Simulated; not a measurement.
# Cu2O2, a composed functional: a self-consistent calculation at fixed positions

Program: an electronic-structure code (development build), plane waves with its own PAW datasets. The cell is strained, with displaced atoms. It was generated, and needn't be a real material.

## Input

Lengths are in Å, energies in eV and positions fractional. Keys for the starting density, mixing and convergence are left out.

```yaml
crystal:
  lattice:
    - [2.289989, 1.702246, 0.038108]
    - [2.314309, -1.735528, -0.016222]
    - [0.811985, -0.086328, -5.000643]
  atoms:
    - { symbol: Cu, position: [0.508181, 0.003249, 0.98463], spin: 1.0 }
    - { symbol: Cu, position: [0.988787, 0.489195, 0.523586], spin: -1.0 }
    - { symbol: O, position: [0.377817, 0.644608, 0.771966] }
    - { symbol: O, position: [0.612602, 0.445859, 0.225954] }
kpoints:
  mp_grid: { grid: [7, 6, 4], shift: [0, 0, 0] }
magnetization:
  spin_polarized: true
scf:
  occupations: { method: fermi_dirac, width: 0.0387 }
hamiltonian:
  pseudopotentials: { kind: paw }
  xc: { preset: r2scan0, exx: 0.135 }
basis:
  ecutwfc: 500
```

## Result

- Free energy: -14394.0104 eV per cell, -3598.5026 eV per atom (its zero depends on the PAW datasets)
- Energy extrapolated to zero smearing: -14394.0104 eV per cell
- Valence electrons: 50
- k-points at the start of the run: 86
- Spin: collinear
- Total spin moment of the cell: about 0.0 μB

Electrons near each atom are the smooth valence density's integral over a sphere (radii in Å: Cu 1.40, O 0.95). The spheres may overlap, only waves up to 11 Å⁻¹ are summed, and the values aren't ionic charges. The spin moments are the program's own, from other spheres that don't overlap.

| Atom | Electrons | Spin moment, μB |
|---|---|---|
| Cu 1 | 19.60 | 0.65 |
| Cu 2 | 18.67 | -0.65 |
| O 3 | 5.85 | -0.03 |
| O 4 | 5.73 | -0.02 |

Long-wave Fourier components of the smooth valence density, as its integral over the cell times exp(-iG·r), in electrons:

| h k l | d, Å | Re | Im |
|---|---|---|---|
| 0 0 1 | 5.003 | 1.69 | 4.09 |
| 0 1 0 | 2.754 | -6.54 | 0.73 |
| 1 0 0 | 2.730 | -6.17 | 1.49 |
| 0 1 1 | 2.544 | 21.3 | 1.45 |
| 0 0 2 | 2.501 | 18.1 | -1.43 |
| 1 0 1 | 2.468 | -21.8 | 0.56 |
| 1 0 -1 | 2.331 | -30.5 | -1.02 |
| 0 1 -1 | 2.299 | 27.9 | 0.26 |
| 1 1 0 | 2.274 | -18.0 | -2.61 |
| 1 1 1 | 2.203 | 0.22 | -0.45 |
| 0 1 2 | 1.973 | 3.61 | 3.52 |
| 1 1 -1 | 1.959 | 1.14 | 4.65 |
| 1 0 2 | 1.910 | 4.95 | -3.81 |
| 1 1 2 | 1.830 | -26.2 | 1.63 |

This state isn't known to be the ground state.
